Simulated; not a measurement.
# O9Ti2Na2Ca3, r2SCAN: a self-consistent calculation at fixed positions

Program: an electronic-structure code (development build), plane waves with its own PAW datasets. The cell is a slab in vacuum. It was generated, and needn't be a real material.

## Input

Lengths are in Å, energies in eV and positions fractional. Keys for the starting density, mixing and convergence are left out.

```yaml
crystal:
  lattice:
    - [10.452168, 0.0, 0.0]
    - [-3.29343, -9.547676, 0.0]
    - [0.0, 0.0, 10.151062]
  atoms:
    - { symbol: O, position: [0.22643, 0.311587, 0.152487] }
    - { symbol: O, position: [0.252691, 0.020566, 0.071884] }
    - { symbol: O, position: [0.26824, 0.610006, 0.072625] }
    - { symbol: O, position: [0.669741, 0.966679, 0.02402] }
    - { symbol: O, position: [0.645224, 0.280627, 0.060302] }
    - { symbol: O, position: [0.668547, 0.598833, 0.021756] }
    - { symbol: O, position: [0.884328, 0.029979, 0.147621] }
    - { symbol: O, position: [0.847502, 0.641423, 0.201517] }
    - { symbol: O, position: [0.854881, 0.379669, 0.179032] }
    - { symbol: Ti, position: [0.105032, 0.102379, 0.120874] }
    - { symbol: Ti, position: [0.704703, 0.450057, 0.190005] }
    - { symbol: Na, position: [0.551897, 0.747324, 0.093998] }
    - { symbol: Na, position: [0.243366, 0.7934, 0.210137] }
    - { symbol: Ca, position: [0.063598, 0.425723, 0.076885] }
    - { symbol: Ca, position: [0.744921, 0.146282, 0.182462] }
    - { symbol: Ca, position: [0.450928, 0.049986, 0.036548] }
kpoints:
  mp_grid: { grid: [2, 2, 1], shift: [0.0, 0.5, 0.0] }
magnetization:
  spin_polarized: false
scf:
  occupations: { method: fermi_dirac }
  lower_state_search: "off"
hamiltonian:
  pseudopotentials: { kind: paw }
  xc: r2scan
basis:
  ecutwfc: 500
```

## Result

- Free energy: -18562.1832 eV per cell, -1160.1365 eV per atom (its zero depends on the PAW datasets)
- Energy extrapolated to zero smearing: -18561.9677 eV per cell
- Valence electrons: 126
- k-points at the start of the run: 2
- Spin: not polarised

Electrons near each atom are the smooth valence density's integral over a sphere (radii in Å: O 0.95, Ti 1.40, Na 1.40, Ca 1.40). The spheres may overlap, only waves up to 11 Å⁻¹ are summed, and the values aren't ionic charges.

| Atom | Electrons |
|---|---|
| O 1 | 5.44 |
| O 2 | 5.64 |
| O 3 | 5.44 |
| O 4 | 5.43 |
| O 5 | 5.55 |
| O 6 | 5.30 |
| O 7 | 5.47 |
| O 8 | 5.38 |
| O 9 | 5.65 |
| Ti 10 | 10.56 |
| Ti 11 | 10.88 |
| Na 12 | 8.27 |
| Na 13 | 8.17 |
| Ca 14 | 8.38 |
| Ca 15 | 8.65 |
| Ca 16 | 8.53 |

Long-wave Fourier components of the smooth valence density, as its integral over the cell times exp(-iG·r), in electrons:

| h k l | d, Å | Re | Im |
|---|---|---|---|
| 0 0 1 | 10.151 | 82.6 | -75.7 |
| 1 0 0 | 9.881 | -0.39 | 12.1 |
| 0 1 0 | 9.548 | 2.90 | -11.4 |
| 1 -1 0 | 8.363 | -12.8 | 0.22 |
| 1 0 1 | 7.080 | 2.12 | -5.20 |
| 1 0 -1 | 7.080 | -16.1 | 12.9 |
| 0 1 1 | 6.955 | -2.14 | -5.06 |
| 0 1 -1 | 6.955 | 15.0 | -10.5 |
| 1 -1 1 | 6.454 | -8.71 | 13.5 |
| 1 -1 -1 | 6.454 | -3.04 | -2.89 |
| 1 1 0 | 5.963 | 1.96 | -24.3 |
| 1 1 1 | 5.141 | -23.0 | -24.3 |
| 1 1 -1 | 5.141 | 11.1 | -5.00 |
| 2 -1 0 | 5.122 | 13.6 | 1.93 |

This state isn't known to be the ground state.
